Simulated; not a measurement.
# Hg2CdSe2O6, r2SCAN: a self-consistent calculation at fixed positions

Program: an electronic-structure code (development build), plane waves with its own PAW datasets. The cell is disordered. It was generated, and needn't be a real material.

## Input

Lengths are in Å, energies in eV and positions fractional. Keys for the starting density, mixing and convergence are left out.

```yaml
crystal:
  lattice:
    - [6.340305, -0.629316, 0.181576]
    - [0.407464, 5.250569, -0.183996]
    - [-0.887608, 0.744631, 5.001045]
  atoms:
    - { symbol: Hg, position: [0.945868, 0.298018, 0.404399] }
    - { symbol: Hg, position: [0.727849, 0.370398, 0.85287] }
    - { symbol: Cd, position: [0.609219, 0.906621, 0.556505] }
    - { symbol: Se, position: [0.38815, 0.402835, 0.41269] }
    - { symbol: Se, position: [0.080966, 0.805808, 0.677282] }
    - { symbol: O, position: [0.655385, 0.624268, 0.199124] }
    - { symbol: O, position: [0.419305, 0.824595, 0.963624] }
    - { symbol: O, position: [0.259555, 0.157433, 0.889841] }
    - { symbol: O, position: [0.810662, 0.919021, 0.033208] }
    - { symbol: O, position: [0.124977, 0.455242, 0.019505] }
    - { symbol: O, position: [0.157655, 0.757014, 0.23946] }
kpoints:
  mp_grid: { grid: [3, 4, 4], shift: [0.0, 0.0, 0.5] }
magnetization:
  spin_polarized: false
scf:
  occupations: { method: fermi_dirac }
  lower_state_search: "off"
hamiltonian:
  pseudopotentials: { kind: paw }
  xc: r2scan
basis:
  ecutwfc: 500
```

## Result

- Free energy: -50266.8733 eV per cell, -4569.7158 eV per atom (its zero depends on the PAW datasets)
- Energy extrapolated to zero smearing: -50266.7520 eV per cell
- Valence electrons: 128
- k-points at the start of the run: 24
- Spin: not polarised

Electrons near each atom are the smooth valence density's integral over a sphere (radii in Å: Hg 1.40, Cd 1.40, Se 1.40, O 0.95). The spheres may overlap, only waves up to 11 Å⁻¹ are summed, and the values aren't ionic charges.

| Atom | Electrons |
|---|---|
| Hg 1 | 18.46 |
| Hg 2 | 18.45 |
| Cd 3 | 18.45 |
| Se 4 | 14.66 |
| Se 5 | 14.51 |
| O 6 | 5.34 |
| O 7 | 5.26 |
| O 8 | 5.25 |
| O 9 | 5.32 |
| O 10 | 5.33 |
| O 11 | 5.27 |

Long-wave Fourier components of the smooth valence density, as its integral over the cell times exp(-iG·r), in electrons:

| h k l | d, Å | Re | Im |
|---|---|---|---|
| 1 0 0 | 6.293 | 2.64 | 11.4 |
| 0 1 0 | 5.245 | -7.35 | -3.15 |
| 0 0 1 | 5.046 | -15.1 | 7.25 |
| 1 0 -1 | 4.279 | 9.37 | 2.38 |
| 1 -1 0 | 4.043 | -10.2 | 7.56 |
| 1 1 0 | 4.015 | 4.20 | -4.38 |
| 0 1 1 | 3.822 | -10.9 | 14.5 |
| 1 0 1 | 3.666 | -5.01 | -0.33 |
| 0 1 -1 | 3.475 | 1.11 | -10.6 |
| 1 -1 -1 | 3.463 | -21.3 | -6.65 |
| 1 1 -1 | 3.185 | 6.47 | -12.8 |
| 2 0 0 | 3.147 | -0.79 | -12.5 |
| 1 1 1 | 3.100 | 4.31 | -3.67 |
| 1 -1 1 | 2.917 | 15.5 | -25.3 |

This state isn't known to be the ground state.
